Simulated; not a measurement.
# As8Ru2, PBE: a self-consistent calculation at fixed positions

Program: an electronic-structure code (development build), plane waves with its own PAW datasets. The cell is a known structure type with other elements put in, then strained and with its atoms displaced. It was generated, and needn't be a real material.

## Input

Lengths are in Å, energies in eV and positions fractional. Keys for the starting density, mixing and convergence are left out.

```yaml
crystal:
  lattice:
    - [5.153767, 0.093146, 0.040282]
    - [2.481848, -5.416769, -0.092858]
    - [-0.044507, -0.122371, -5.82306]
  atoms:
    - { symbol: As, position: [0.707972, 0.936275, 0.682867] }
    - { symbol: As, position: [0.295979, 0.009725, 0.203933] }
    - { symbol: As, position: [0.646527, 0.038243, 0.318767] }
    - { symbol: As, position: [0.321068, 0.995125, 0.76585] }
    - { symbol: Ru, position: [0.226999, 0.634689, 0.692442] }
    - { symbol: Ru, position: [0.838107, 0.345901, 0.283113] }
    - { symbol: As, position: [0.365405, 0.613159, 0.36196] }
    - { symbol: As, position: [0.583569, 0.420379, 0.860507] }
    - { symbol: As, position: [0.980644, 0.384856, 0.648423] }
    - { symbol: As, position: [0.999458, 0.657145, 0.135503] }
kpoints:
  mp_grid: { grid: [4, 4, 3], shift: [0.5, 0.0, 0.0] }
magnetization:
  spin_polarized: false
scf:
  occupations: { method: fermi_dirac, width: 0.0601 }
  lower_state_search: "off"
hamiltonian:
  pseudopotentials: { kind: paw }
  xc: pbe
basis:
  ecutwfc: 420
```

## Result

- Free energy: -50598.4140 eV per cell, -5059.8414 eV per atom (its zero depends on the PAW datasets)
- Energy extrapolated to zero smearing: -50598.4103 eV per cell
- Valence electrons: 152
- k-points at the start of the run: 24
- Spin: not polarised

Electrons near each atom are the smooth valence density's integral over a sphere (radii in Å: As 1.40, Ru 1.40). The spheres may overlap, only waves up to 11 Å⁻¹ are summed, and the values aren't ionic charges.

| Atom | Electrons |
|---|---|
| As 1 | 14.99 |
| As 2 | 14.81 |
| As 3 | 15.01 |
| As 4 | 14.92 |
| Ru 5 | 16.40 |
| Ru 6 | 15.60 |
| As 7 | 15.16 |
| As 8 | 14.90 |
| As 9 | 14.67 |
| As 10 | 14.37 |

Long-wave Fourier components of the smooth valence density, as its integral over the cell times exp(-iG·r), in electrons:

| h k l | d, Å | Re | Im |
|---|---|---|---|
| 0 0 1 | 5.819 | -12.9 | 0.67 |
| 0 1 0 | 5.457 | -4.39 | 5.01 |
| 1 0 0 | 4.723 | -5.26 | -4.54 |
| 1 1 0 | 4.597 | 1.26 | -1.42 |
| 0 1 1 | 4.065 | -2.30 | -3.62 |
| 0 1 -1 | 3.901 | 1.61 | 4.62 |
| 1 0 -1 | 3.724 | -5.96 | 1.91 |
| 1 1 1 | 3.615 | -1.77 | -4.64 |
| 1 0 1 | 3.612 | 6.26 | -5.92 |
| 1 1 -1 | 3.599 | 1.61 | -1.02 |
| 1 -1 0 | 3.022 | -39.9 | 1.34 |
| 1 2 0 | 2.924 | -57.6 | -0.48 |
| 0 0 2 | 2.909 | -54.2 | -5.59 |
| 1 -1 -1 | 2.730 | 15.7 | -39.6 |

This state isn't known to be the ground state.
